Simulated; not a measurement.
# SrAg, r2SCAN0: a self-consistent calculation at fixed positions

Program: an electronic-structure code (development build), plane waves with its own PAW datasets. The cell is a known structure type with other elements put in, then strained and with its atoms displaced. It was generated, and needn't be a real material.

## Input

Lengths are in Å, energies in eV and positions fractional. Keys for the starting density, mixing and convergence are left out.

```yaml
crystal:
  lattice:
    - [3.757488, -0.008129, 0.006522]
    - [-0.008129, 3.764761, 0.005761]
    - [0.006522, 0.005761, 3.761896]
  atoms:
    - { symbol: Sr, position: [0.030222, 0.041739, 0.026747] }
    - { symbol: Ag, position: [0.505526, 0.506754, 0.513734] }
kpoints:
  mp_grid: { grid: [3, 3, 3], shift: [0, 0, 0] }
magnetization:
  spin_polarized: false
scf:
  occupations: { method: methfessel_paxton, width: 0.075 }
hamiltonian:
  pseudopotentials: { kind: paw }
  xc: r2scan0
basis:
  ecutwfc: 500
```

## Result

The hybrid ran on the mesh above. Its free energy and density were then corrected to a 5×5×5 mesh, by adding the change that an r2SCAN run showed between the two meshes.

- Free energy: -11158.4138 eV per cell, -5579.2069 eV per atom (its zero depends on the PAW datasets)
- Valence electrons: 29
- k-points at the start of the run: 14
- Spin: not polarised

Electrons near each atom are the smooth valence density's integral over a sphere (radii in Å: Sr 1.40, Ag 1.40). The spheres may overlap, only waves up to 11 Å⁻¹ are summed, and the values aren't ionic charges.

| Atom | Electrons |
|---|---|
| Sr 1 | 8.06 |
| Ag 2 | 18.13 |

Long-wave Fourier components of the smooth valence density, as its integral over the cell times exp(-iG·r), in electrons:

| h k l | d, Å | Re | Im |
|---|---|---|---|
| 0 1 0 | 3.765 | -9.01 | -0.88 |
| 0 0 1 | 3.762 | -8.81 | 0.29 |
| 1 0 0 | 3.757 | -8.90 | -0.59 |
| 1 -1 0 | 2.665 | 15.4 | 0.37 |
| 0 1 1 | 2.665 | 15.0 | -3.12 |
| 1 0 1 | 2.663 | 15.1 | -2.77 |
| 0 1 -1 | 2.657 | 15.4 | 0.13 |
| 1 0 -1 | 2.654 | 15.4 | 0.51 |
| 1 1 0 | 2.654 | 14.9 | -2.57 |
| 1 -1 1 | 2.175 | -6.39 | 0.45 |
| 1 -1 -1 | 2.175 | -6.44 | -0.19 |
| 1 1 1 | 2.173 | -6.80 | -0.16 |
| 1 1 -1 | 2.164 | -6.49 | -0.88 |
| 0 2 0 | 1.882 | 9.34 | -1.62 |

This state isn't known to be the ground state.
